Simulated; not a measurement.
# O6CdSr2Re, PBE: a self-consistent calculation at fixed positions

Program: an electronic-structure code (development build), plane waves with its own PAW datasets. The cell is a known structure type with other elements put in, at an estimated volume. It was generated, and needn't be a real material.

## Input

Lengths are in Å, energies in eV and positions fractional. Keys for the starting density, mixing and convergence are left out.

```yaml
crystal:
  lattice:
    - [0.0, 4.127009, 4.127009]
    - [4.127009, 0.0, 4.127009]
    - [4.127009, 4.127009, 0.0]
  atoms:
    - { symbol: O, position: [0.75, 0.25, 0.25] }
    - { symbol: O, position: [0.25, 0.75, 0.25] }
    - { symbol: O, position: [0.25, 0.75, 0.75] }
    - { symbol: O, position: [0.75, 0.25, 0.75] }
    - { symbol: O, position: [0.25, 0.25, 0.75] }
    - { symbol: O, position: [0.75, 0.75, 0.25] }
    - { symbol: Cd, position: [0.5, 0.5, 0.5] }
    - { symbol: Sr, position: [0.25, 0.25, 0.25] }
    - { symbol: Sr, position: [0.75, 0.75, 0.75] }
    - { symbol: Re, position: [0.0, 0.0, 0.0] }
kpoints:
  mp_grid: { grid: [4, 4, 4], shift: [0.0, 0.0, 0.0] }
magnetization:
  spin_polarized: false
scf:
  occupations: { method: fermi_dirac, width: 0.1027 }
  lower_state_search: "off"
hamiltonian:
  pseudopotentials: { kind: paw }
  xc: pbe
basis:
  ecutwfc: 420
```

## Result

- Free energy: -29618.5744 eV per cell, -2961.8574 eV per atom (its zero depends on the PAW datasets)
- Energy extrapolated to zero smearing: -29618.4678 eV per cell
- Valence electrons: 91
- k-points at the start of the run: 8
- Spin: not polarised

Electrons near each atom are the smooth valence density's integral over a sphere (radii in Å: O 0.95, Cd 1.40, Sr 1.40, Re 1.40). The spheres may overlap, only waves up to 11 Å⁻¹ are summed, and the values aren't ionic charges.

| Atom | Electrons |
|---|---|
| O 1 | 5.65 |
| O 2 | 5.65 |
| O 3 | 5.65 |
| O 4 | 5.65 |
| O 5 | 5.65 |
| O 6 | 5.65 |
| Cd 7 | 19.47 |
| Sr 8 | 7.95 |
| Sr 9 | 7.95 |
| Re 10 | 13.65 |

Long-wave Fourier components of the smooth valence density, as its integral over the cell times exp(-iG·r), in electrons:

| h k l | d, Å | Re | Im |
|---|---|---|---|
| 0 0 1 | 4.766 | -5.46 | 0.00 |
| 0 1 0 | 4.766 | -5.46 | 0.00 |
| 1 0 0 | 4.766 | -5.46 | 0.00 |
| 1 1 1 | 4.766 | -5.46 | 0.00 |
| 0 1 1 | 4.127 | 24.2 | 0.00 |
| 1 0 1 | 4.127 | 24.2 | 0.00 |
| 1 1 0 | 4.127 | 24.2 | 0.00 |
| 1 2 1 | 2.918 | 21.0 | 0.00 |
| 2 1 1 | 2.918 | 21.0 | 0.00 |
| 0 1 -1 | 2.918 | 21.0 | 0.00 |
| 1 0 -1 | 2.918 | 21.0 | 0.00 |
| 1 1 2 | 2.918 | 21.0 | 0.00 |
| 1 -1 0 | 2.918 | 21.0 | 0.00 |
| 0 1 2 | 2.489 | -5.33 | 0.00 |

This state isn't known to be the ground state.
